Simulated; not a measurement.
# Si2P, PBE: a self-consistent calculation at fixed positions

Program: an electronic-structure code (development build), plane waves with its own PAW datasets. The cell is a known structure type with other elements put in, at an estimated volume, with no exact symmetry. It was generated, and needn't be a real material.

## Input

Lengths are in Å, energies in eV and positions fractional. Keys for the starting density, mixing and convergence are left out.

```yaml
crystal:
  lattice:
    - [-0.01706936, 3.29624969, 0.01048052]
    - [3.17689024, -0.01698232, 0.01542165]
    - [1.56098579, 1.62683717, -3.98436427]
  atoms:
    - { symbol: Si, position: [0.357348, 0.339595, 0.325385] }
    - { symbol: Si, position: [0.670793, 0.655539, 0.664788] }
    - { symbol: P, position: [0.026171, 0.032905, 0.958895] }
kpoints:
  mp_grid: { grid: [6, 6, 5], shift: [0.5, 0.0, 0.0] }
magnetization:
  spin_polarized: false
scf:
  occupations: { method: gaussian, width: 0.0356 }
  lower_state_search: "off"
hamiltonian:
  pseudopotentials: { kind: paw }
  xc: pbe
basis:
  ecutwfc: 420
```

## Result

- Free energy: -2025.6968 eV per cell, -675.2323 eV per atom (its zero depends on the PAW datasets)
- Energy extrapolated to zero smearing: -2025.6960 eV per cell
- Valence electrons: 13
- k-points at the start of the run: 90
- Spin: not polarised

Electrons near each atom are the smooth valence density's integral over a sphere (radii in Å: Si 1.40, P 1.39). The spheres may overlap, only waves up to 11 Å⁻¹ are summed, and the values aren't ionic charges.

| Atom | Electrons |
|---|---|
| Si 1 | 3.40 |
| Si 2 | 3.49 |
| P 3 | 4.68 |

Long-wave Fourier components of the smooth valence density, as its integral over the cell times exp(-iG·r), in electrons:

| h k l | d, Å | Re | Im |
|---|---|---|---|
| 0 0 1 | 3.997 | 0.83 | 0.66 |
| 1 0 0 | 3.054 | 0.58 | -0.19 |
| 1 0 1 | 3.040 | 0.81 | 0.23 |
| 0 1 0 | 2.962 | 0.56 | -0.37 |
| 0 1 1 | 2.942 | 0.76 | 0.04 |
| 1 -1 0 | 2.300 | 1.31 | -0.03 |
| 1 1 1 | 2.275 | 1.22 | -0.10 |
| 1 0 -1 | 2.079 | 0.53 | -0.20 |
| 1 0 2 | 2.066 | 0.48 | 0.14 |
| 0 1 -1 | 2.051 | 0.43 | -0.17 |
| 0 1 2 | 2.032 | 0.39 | 0.11 |
| 0 0 2 | 1.999 | 0.29 | 0.16 |
| 1 -1 1 | 1.995 | 0.28 | 0.09 |
| 1 -1 -1 | 1.991 | 0.28 | -0.08 |

This state isn't known to be the ground state.
